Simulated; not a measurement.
# NbO6Ba2Tb, r2SCAN: a self-consistent calculation at fixed positions

Program: an electronic-structure code (development build), plane waves with its own PAW datasets. The cell is a slab in vacuum. It was generated, and needn't be a real material.

## Input

Lengths are in Å, energies in eV and positions fractional. Keys for the starting density, mixing and convergence are left out.

```yaml
crystal:
  lattice:
    - [6.015926, 0.0, 0.0]
    - [-2.927191, 5.196866, 0.0]
    - [0.0, 0.0, 20.91444334]
  atoms:
    - { symbol: Nb, position: [0.832081, 0.238809, 0.5935823] }
    - { symbol: O, position: [0.477962, 0.084845, 0.55150343] }
    - { symbol: O, position: [0.917258, 0.018352, 0.53494592] }
    - { symbol: O, position: [0.778509, 0.672679, 0.40823006] }
    - { symbol: O, position: [0.334822, 0.667853, 0.42356573] }
    - { symbol: Ba, position: [0.823968, 0.199784, 0.4064177] }
    - { symbol: Ba, position: [0.492016, 0.52112, 0.52897471] }
    - { symbol: O, position: [0.952319, 0.503752, 0.53624343] }
    - { symbol: O, position: [0.325053, 0.238693, 0.41343344] }
    - { symbol: Tb, position: [0.143332, 0.888121, 0.47449199] }
kpoints:
  mp_grid: { grid: [4, 4, 1], shift: [0.0, 0.5, 0.0] }
magnetization:
  spin_polarized: false
scf:
  occupations: { method: fermi_dirac }
hamiltonian:
  pseudopotentials: { kind: paw }
  xc: r2scan
efield:
  axis: 3
  dipole_correction: true
  amplitude: -0.008
basis:
  ecutwfc: 500
```

## Result

- Free energy: -29858.8855 eV per cell, -2985.8886 eV per atom (its zero depends on the PAW datasets)
- Energy extrapolated to zero smearing: -29858.7157 eV per cell
- Valence electrons: 88
- k-points at the start of the run: 8
- Spin: not polarised

Electrons near each atom are the smooth valence density's integral over a sphere (radii in Å: Nb 1.40, O 0.95, Ba 1.40, Tb 1.40). The spheres may overlap, only waves up to 11 Å⁻¹ are summed, and the values aren't ionic charges.

| Atom | Electrons |
|---|---|
| Nb 1 | 11.59 |
| O 2 | 5.62 |
| O 3 | 5.65 |
| O 4 | 5.44 |
| O 5 | 5.45 |
| Ba 6 | 7.28 |
| Ba 7 | 7.38 |
| O 8 | 5.73 |
| O 9 | 5.48 |
| Tb 10 | 16.88 |

Long-wave Fourier components of the smooth valence density, as its integral over the cell times exp(-iG·r), in electrons:

| h k l | d, Å | Re | Im |
|---|---|---|---|
| 0 0 1 | 20.914 | -79.5 | -4.21 |
| 0 0 2 | 10.457 | 57.4 | 6.71 |
| 0 0 3 | 6.971 | -29.9 | -6.22 |
| 1 0 0 | 5.242 | 11.1 | 1.15 |
| 0 0 4 | 5.229 | 5.41 | 2.61 |
| 0 1 0 | 5.197 | 7.72 | -4.18 |
| 1 -1 0 | 5.171 | -5.53 | -7.79 |
| 1 0 1 | 5.084 | -16.2 | 1.95 |
| 1 0 -1 | 5.084 | -4.23 | -0.36 |
| 0 1 1 | 5.043 | -1.02 | 2.27 |
| 0 1 -1 | 5.043 | -14.4 | 1.66 |
| 1 -1 1 | 5.020 | 0.76 | 2.49 |
| 1 -1 -1 | 5.020 | 7.85 | 14.8 |
| 1 0 2 | 4.686 | 19.0 | -7.05 |

This state isn't known to be the ground state.
